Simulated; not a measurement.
# Sc2Fe2O6, a composed functional: a self-consistent calculation at fixed positions

Program: an electronic-structure code (development build), plane waves with its own PAW datasets. The cell matches entry 4122825 of the Crystallography Open Database, at 1.031 times its volume per atom.

## Input

Lengths are in Å, energies in eV and positions fractional. Keys for the starting density, mixing and convergence are left out.

```yaml
crystal:
  lattice:
    - [2.625328, 4.547201, 0.0]
    - [-2.625328, 4.547201, 0.0]
    - [0.0, -3.031464, 4.693572]
  atoms:
    - { symbol: Sc, position: [0.2105, 0.2105, 0.6315] }
    - { symbol: Sc, position: [0.7105, 0.7105, 0.1315] }
    - { symbol: Fe, position: [0.0, 0.0, 0.0] }
    - { symbol: Fe, position: [0.5, 0.5, 0.5] }
    - { symbol: O, position: [0.1205, 0.3997, 0.3135] }
    - { symbol: O, position: [0.7933, 0.1205, 0.3135] }
    - { symbol: O, position: [0.3997, 0.7933, 0.3135] }
    - { symbol: O, position: [0.2933, 0.8997, 0.8135] }
    - { symbol: O, position: [0.8997, 0.6205, 0.8135] }
    - { symbol: O, position: [0.6205, 0.2933, 0.8135] }
kpoints:
  mp_grid: { grid: [3, 3, 2], shift: [0, 0, 0] }
magnetization:
  spin_polarized: false
scf:
  occupations: { method: fermi_dirac }
hamiltonian:
  pseudopotentials: { kind: paw }
  xc: { preset: r2scan0, exx: 0.069 }
basis:
  ecutwfc: 500
```

## Result

The hybrid ran on the mesh above. Its free energy and density were then corrected to a 4×4×4 mesh, by adding the change that an r2SCAN run showed between the two meshes.

- Free energy: -16668.9540 eV per cell, -1666.8954 eV per atom (its zero depends on the PAW datasets)
- Valence electrons: 90
- k-points at the start of the run: 8
- Spin: not polarised

Electrons near each atom are the smooth valence density's integral over a sphere (radii in Å: Sc 1.40, Fe 1.40, O 0.95). The spheres may overlap, only waves up to 11 Å⁻¹ are summed, and the values aren't ionic charges.

| Atom | Electrons |
|---|---|
| Sc 1 | 9.90 |
| Sc 2 | 9.90 |
| Fe 3 | 15.81 |
| Fe 4 | 15.81 |
| O 5 | 5.71 |
| O 6 | 5.72 |
| O 7 | 5.72 |
| O 8 | 5.72 |
| O 9 | 5.71 |
| O 10 | 5.72 |

Long-wave Fourier components of the smooth valence density, as its integral over the cell times exp(-iG·r), in electrons:

| h k l | d, Å | Re | Im |
|---|---|---|---|
| 1 0 -1 | 3.820 | 14.4 | 10.1 |
| 0 1 -1 | 3.820 | 14.4 | 10.1 |
| 1 1 0 | 3.820 | 14.4 | -10.1 |
| 1 0 1 | 2.784 | 24.8 | 9.43 |
| 0 1 1 | 2.784 | 24.8 | 9.43 |
| 1 1 -2 | 2.784 | 24.8 | -9.43 |
| 1 -1 0 | 2.625 | 20.1 | 0.00 |
| 2 1 -1 | 2.625 | 20.2 | 0.00 |
| 1 2 -1 | 2.625 | 20.2 | 0.00 |
| 0 0 2 | 2.347 | 3.09 | 5.97 |
| 1 -1 1 | 2.291 | 16.5 | -6.95 |
| 1 -1 -1 | 2.291 | -16.5 | -6.95 |
| 2 1 0 | 2.291 | -16.5 | 6.96 |
| 2 1 -2 | 2.291 | 16.5 | 6.95 |

This state isn't known to be the ground state.
